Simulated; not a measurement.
# Os3La, r2SCAN +U with spin-orbit coupling: a self-consistent calculation at fixed positions

Program: an electronic-structure code (development build), plane waves with its own PAW datasets. The cell is a known structure type with other elements put in, then strained and with its atoms displaced. It was generated, and needn't be a real material.

## Input

Lengths are in Å, energies in eV and positions fractional. Keys for the starting density, mixing and convergence are left out.

```yaml
crystal:
  lattice:
    - [4.226103, 0.0228, -0.01743]
    - [0.0228, 4.203435, 0.001304]
    - [-0.01743, 0.001304, 4.221814]
  atoms:
    - { symbol: Os, position: [0.978368, 0.538255, 0.517158], spin: 2, spin_axis: [-0.00413, 0.00031, 0.99999] }
    - { symbol: Os, position: [0.52305, 0.018223, 0.496243], spin: 2, spin_axis: [-0.00413, 0.00031, 0.99999] }
    - { symbol: Os, position: [0.482796, 0.471264, 0.965711], spin: 2, spin_axis: [-0.00413, 0.00031, 0.99999] }
    - { symbol: La, position: [0.006839, 0.022382, 0.989358] }
kpoints:
  mp_grid: { grid: [4, 4, 4], shift: [0.5, 0.5, 0.5] }
magnetization:
  noncollinear: true
  spin_orbit: true
scf:
  occupations: { method: fermi_dirac, width: 0.1212 }
hamiltonian:
  pseudopotentials: { kind: paw_fr }
  xc: r2scan
  hubbard:
    projectors: all-electron-ortho-atomic
    sites: [{ species: Os, l: d, u_eff: 2.57 }]
basis:
  ecutwfc: 500
```

## Result

- Free energy: -40358.6245 eV per cell, -10089.6561 eV per atom (its zero depends on the PAW datasets)
- Energy extrapolated to zero smearing: -40358.5393 eV per cell
- Valence electrons: 59
- k-points at the start of the run: 64
- Spin: spinor wavefunctions
- Total spin moment of the cell: about (0.0, 0.0, 2.8) μB

Electrons near each atom are the smooth valence density's integral over a sphere (radii in Å: Os 1.40, La 1.40). The spheres may overlap, only waves up to 11 Å⁻¹ are summed, and the values aren't ionic charges. The spin moments are the program's own, under a smooth weight round each atom that overlaps its neighbours', so an atom can show some of a neighbour's spin and they needn't add up to the total.

| Atom | Electrons | Spin moment (x, y, z), μB |
|---|---|---|
| Os 1 | 14.76 | 0.00, 0.00, 0.75 |
| Os 2 | 14.76 | 0.00, 0.01, 0.76 |
| Os 3 | 14.78 | 0.00, 0.00, 0.63 |
| La 4 | 8.60 | 0.00, 0.00, 0.00 |

Eigenvalues of the Hubbard occupation matrices (spin and orbital together):

- Os 1 5d: 0.31 0.43 0.61 0.64 0.69 0.75 0.81 0.88 0.89 0.93
- Os 2 5d: 0.28 0.42 0.62 0.64 0.69 0.75 0.81 0.88 0.90 0.94
- Os 3 5d: 0.36 0.44 0.62 0.63 0.69 0.75 0.81 0.86 0.89 0.92

Long-wave Fourier components of the smooth valence density, as its integral over the cell times exp(-iG·r), in electrons:

| h k l | d, Å | Re | Im |
|---|---|---|---|
| 1 0 0 | 4.226 | -5.36 | 1.78 |
| 0 0 1 | 4.222 | -5.65 | 4.00 |
| 0 1 0 | 4.203 | -5.04 | -1.58 |
| 1 0 -1 | 2.999 | -4.92 | -3.22 |
| 1 1 0 | 2.996 | -5.16 | 5.19 |
| 0 1 1 | 2.980 | -4.90 | -6.10 |
| 0 1 -1 | 2.978 | -5.15 | -0.46 |
| 1 0 1 | 2.974 | -4.69 | -4.17 |
| 1 -1 0 | 2.964 | -4.47 | -3.33 |
| 1 1 -1 | 2.450 | 23.6 | -2.07 |
| 1 1 1 | 2.437 | 22.5 | -0.04 |
| 1 -1 -1 | 2.433 | 22.6 | 0.97 |
| 1 -1 1 | 2.419 | 23.1 | 3.19 |
| 2 0 0 | 2.113 | 17.9 | 1.04 |

This state isn't known to be the ground state.
